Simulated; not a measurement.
# LuO3Ti, HSE06: a self-consistent calculation at fixed positions

Program: an electronic-structure code (development build), plane waves with its own PAW datasets. The cell is a known structure type with other elements put in, at an estimated volume. It was generated, and needn't be a real material.

## Input

Lengths are in Å, energies in eV and positions fractional. Keys for the starting density, mixing and convergence are left out.

```yaml
crystal:
  lattice:
    - [3.76731266, 0.0, 0.0]
    - [0.0, 3.76731266, 0.0]
    - [0.0, 0.0, 3.76731266]
  atoms:
    - { symbol: Lu, position: [0.0, 0.0, 0.0] }
    - { symbol: O, position: [0.5, 0.5, 0.0] }
    - { symbol: O, position: [0.0, 0.5, 0.5] }
    - { symbol: O, position: [0.5, 0.0, 0.5] }
    - { symbol: Ti, position: [0.5, 0.5, 0.5], spin: 1.0 }
kpoints:
  mp_grid: { grid: [3, 3, 3], shift: [0, 0, 0] }
magnetization:
  spin_polarized: true
scf:
  occupations: { method: cold, width: 0.1711 }
hamiltonian:
  pseudopotentials: { kind: paw }
  xc: hse06
basis:
  ecutwfc: 420
```

## Result

The hybrid ran on the mesh above. Its free energy and density were then corrected to a 5×5×5 mesh, by adding the change that a PBE run showed between the two meshes.

- Free energy: -18939.5069 eV per cell, -3787.9014 eV per atom (its zero depends on the PAW datasets)
- Valence electrons: 55
- k-points at the start of the run: 4
- Spin: collinear
- Total spin moment of the cell: about 0.1 μB

Electrons near each atom are the smooth valence density's integral over a sphere (radii in Å: Lu 1.40, O 0.95, Ti 1.40). The spheres may overlap, only waves up to 11 Å⁻¹ are summed, and the values aren't ionic charges. The spin moments are the program's own, from other spheres that don't overlap.

| Atom | Electrons | Spin moment, μB |
|---|---|---|
| Lu 1 | 22.63 | 0.02 |
| O 2 | 5.85 | 0.00 |
| O 3 | 5.85 | 0.00 |
| O 4 | 5.85 | 0.00 |
| Ti 5 | 12.96 | 0.03 |

Long-wave Fourier components of the smooth valence density, as the integral over the cell of the density times exp(-iG·r), in electrons:

| h k l | d, Å | Re | Im |
|---|---|---|---|
| 0 0 1 | 3.767 | 5.61 | 0.00 |
| 0 1 0 | 3.767 | 5.61 | 0.00 |
| 1 0 0 | 3.767 | 5.61 | 0.00 |
| 0 1 1 | 2.664 | 18.3 | 0.00 |
| 0 1 -1 | 2.664 | 18.3 | 0.00 |
| 1 0 1 | 2.664 | 18.3 | 0.00 |
| 1 0 -1 | 2.664 | 18.3 | 0.00 |
| 1 1 0 | 2.664 | 18.3 | 0.00 |
| 1 -1 0 | 2.664 | 18.3 | 0.00 |
| 1 1 1 | 2.175 | 18.6 | 0.00 |
| 1 1 -1 | 2.175 | 18.6 | 0.00 |
| 1 -1 1 | 2.175 | 18.6 | 0.00 |
| 1 -1 -1 | 2.175 | 18.6 | 0.00 |
| 0 0 2 | 1.884 | 24.6 | 0.00 |

This state isn't known to be the ground state. The atoms' spin moments are those before the correction to the finer mesh. A hybrid can settle in a wrong state on a partly filled d or f shell, so these values are doubtful.
